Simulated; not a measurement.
# SbCrF6, PBE with spin-orbit coupling: a self-consistent calculation at fixed positions

Program: an electronic-structure code (development build), plane waves with its own PAW datasets. The cell is a known structure type with other elements put in, then strained and with its atoms displaced. It was generated, and needn't be a real material.

## Input

Lengths are in Å, energies in eV and positions fractional. Keys for the starting density, mixing and convergence are left out.

```yaml
crystal:
  lattice:
    - [2.714615, 4.74081, -0.047314]
    - [-2.547416, 4.644277, -0.113023]
    - [0.004244, -3.212859, 4.92047]
  atoms:
    - { symbol: Sb, position: [0.48564, 0.50256, 0.502311] }
    - { symbol: Cr, position: [0.003514, 0.013987, 0.984113], spin: 3, spin_axis: [0.49689, 0.86777, -0.00866] }
    - { symbol: F, position: [0.230313, 0.631526, 0.76301] }
    - { symbol: F, position: [0.922314, 0.264384, 0.773493] }
    - { symbol: F, position: [0.61798, 0.984135, 0.802101] }
    - { symbol: F, position: [0.759775, 0.380063, 0.235588] }
    - { symbol: F, position: [0.092333, 0.811015, 0.24941] }
    - { symbol: F, position: [0.33826, 0.080759, 0.209628] }
kpoints:
  mp_grid: { grid: [4, 4, 4], shift: [0.5, 0.0, 0.5] }
magnetization:
  noncollinear: true
  spin_orbit: true
scf:
  occupations: { method: fermi_dirac }
hamiltonian:
  pseudopotentials: { kind: paw_fr }
  xc: pbe
basis:
  ecutwfc: 420
```

## Result

- Free energy: -14716.9541 eV per cell, -1839.6193 eV per atom (its zero depends on the PAW datasets)
- Energy extrapolated to zero smearing: -14716.9538 eV per cell
- Valence electrons: 71
- k-points at the start of the run: 64
- Spin: spinor wavefunctions
- Total spin moment of the cell: about (1.5, 2.6, 0.0) μB

Electrons near each atom are the smooth valence density's integral over a sphere (radii in Å: Sb 1.40, Cr 1.40, F 0.96). The spheres may overlap, only waves up to 11 Å⁻¹ are summed, and the values aren't ionic charges. The spin moments are the program's own, under a smooth weight round each atom that overlaps its neighbours', so an atom can show some of a neighbour's spin and they needn't add up to the total.

| Atom | Electrons | Spin moment (x, y, z), μB |
|---|---|---|
| Sb 1 | 12.62 | 0.01, 0.01, 0.00 |
| Cr 2 | 14.22 | 1.27, 2.22, -0.02 |
| F 3 | 6.72 | 0.09, 0.15, 0.00 |
| F 4 | 6.68 | 0.06, 0.11, 0.00 |
| F 5 | 6.69 | 0.09, 0.16, 0.00 |
| F 6 | 6.68 | 0.05, 0.09, 0.00 |
| F 7 | 6.67 | 0.04, 0.08, 0.00 |
| F 8 | 6.76 | 0.15, 0.26, 0.00 |

Long-wave Fourier components of the smooth valence density, as its integral over the cell times exp(-iG·r), in electrons:

| h k l | d, Å | Re | Im |
|---|---|---|---|
| 0 0 1 | 4.864 | 5.71 | 1.07 |
| 1 1 -1 | 4.510 | 4.80 | -1.47 |
| 1 0 0 | 4.446 | 4.17 | -2.75 |
| 0 1 0 | 4.267 | 4.75 | -3.30 |
| 1 0 -1 | 3.918 | 22.3 | 0.88 |
| 0 1 -1 | 3.909 | 23.5 | -1.53 |
| 1 1 0 | 3.882 | 25.6 | -1.92 |
| 1 1 -2 | 2.929 | 14.6 | -0.65 |
| 1 0 1 | 2.880 | 13.5 | 1.28 |
| 0 1 1 | 2.785 | 18.8 | -3.00 |
| 2 1 -1 | 2.731 | -0.96 | -0.97 |
| 1 2 -1 | 2.644 | 6.97 | 1.66 |
| 1 -1 0 | 2.629 | 1.14 | -1.14 |
| 0 1 -2 | 2.496 | -0.75 | -1.72 |

This state isn't known to be the ground state.
